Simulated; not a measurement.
# Tl2Ir2Pd, HSE06: a self-consistent calculation at fixed positions

Program: an electronic-structure code (development build), plane waves with its own PAW datasets. The cell is a known structure type with other elements put in, at an estimated volume. It was generated, and needn't be a real material.

## Input

Lengths are in Å, energies in eV and positions fractional. Keys for the starting density, mixing and convergence are left out.

```yaml
crystal:
  lattice:
    - [0.0, 3.98716, 0.0]
    - [3.98716, 0.0, 0.0]
    - [1.99358, 1.99358, -6.351569]
  atoms:
    - { symbol: Tl, position: [0.3523, 0.3523, 0.2954] }
    - { symbol: Tl, position: [0.6477, 0.6477, 0.7046] }
    - { symbol: Ir, position: [0.75, 0.25, 0.5] }
    - { symbol: Ir, position: [0.25, 0.75, 0.5] }
    - { symbol: Pd, position: [0.0, 0.0, 0.0] }
kpoints:
  mp_grid: { grid: [3, 3, 2], shift: [0, 0, 0] }
magnetization:
  spin_polarized: false
scf:
  occupations: { method: fermi_dirac }
hamiltonian:
  pseudopotentials: { kind: paw }
  xc: hse06
basis:
  ecutwfc: 420
```

## Result

The hybrid ran on the mesh above. Its free energy and density were then corrected to a 5×5×3 mesh, by adding the change that a PBE run showed between the two meshes.

- Free energy: -53735.4933 eV per cell, -10747.0987 eV per atom (its zero depends on the PAW datasets)
- Valence electrons: 78
- k-points at the start of the run: 8
- Spin: not polarised

Electrons near each atom are the smooth valence density's integral over a sphere (radii in Å: Tl 1.40, Ir 1.40, Pd 1.40). The spheres may overlap, only waves up to 11 Å⁻¹ are summed, and the values aren't ionic charges.

| Atom | Electrons |
|---|---|
| Tl 1 | 12.09 |
| Tl 2 | 12.09 |
| Ir 3 | 16.67 |
| Ir 4 | 16.67 |
| Pd 5 | 16.93 |

Long-wave Fourier components of the smooth valence density, as its integral over the cell times exp(-iG·r), in electrons:

| h k l | d, Å | Re | Im |
|---|---|---|---|
| 0 0 1 | 6.352 | -20.0 | 0.00 |
| 0 1 0 | 3.804 | 3.48 | 0.00 |
| 0 1 1 | 3.804 | 3.48 | 0.00 |
| 1 0 0 | 3.804 | 3.48 | 0.00 |
| 1 0 1 | 3.804 | 3.48 | 0.00 |
| 0 0 2 | 3.176 | 21.0 | 0.00 |
| 0 1 2 | 2.903 | 23.9 | 0.00 |
| 0 1 -1 | 2.903 | 23.9 | 0.00 |
| 1 0 2 | 2.903 | 23.9 | 0.00 |
| 1 0 -1 | 2.903 | 23.9 | 0.00 |
| 1 1 1 | 2.819 | 5.11 | 0.00 |
| 1 -1 0 | 2.819 | 5.12 | 0.00 |
| 1 1 0 | 2.577 | 23.9 | 0.00 |
| 1 -1 1 | 2.577 | 23.9 | 0.00 |

This state isn't known to be the ground state.
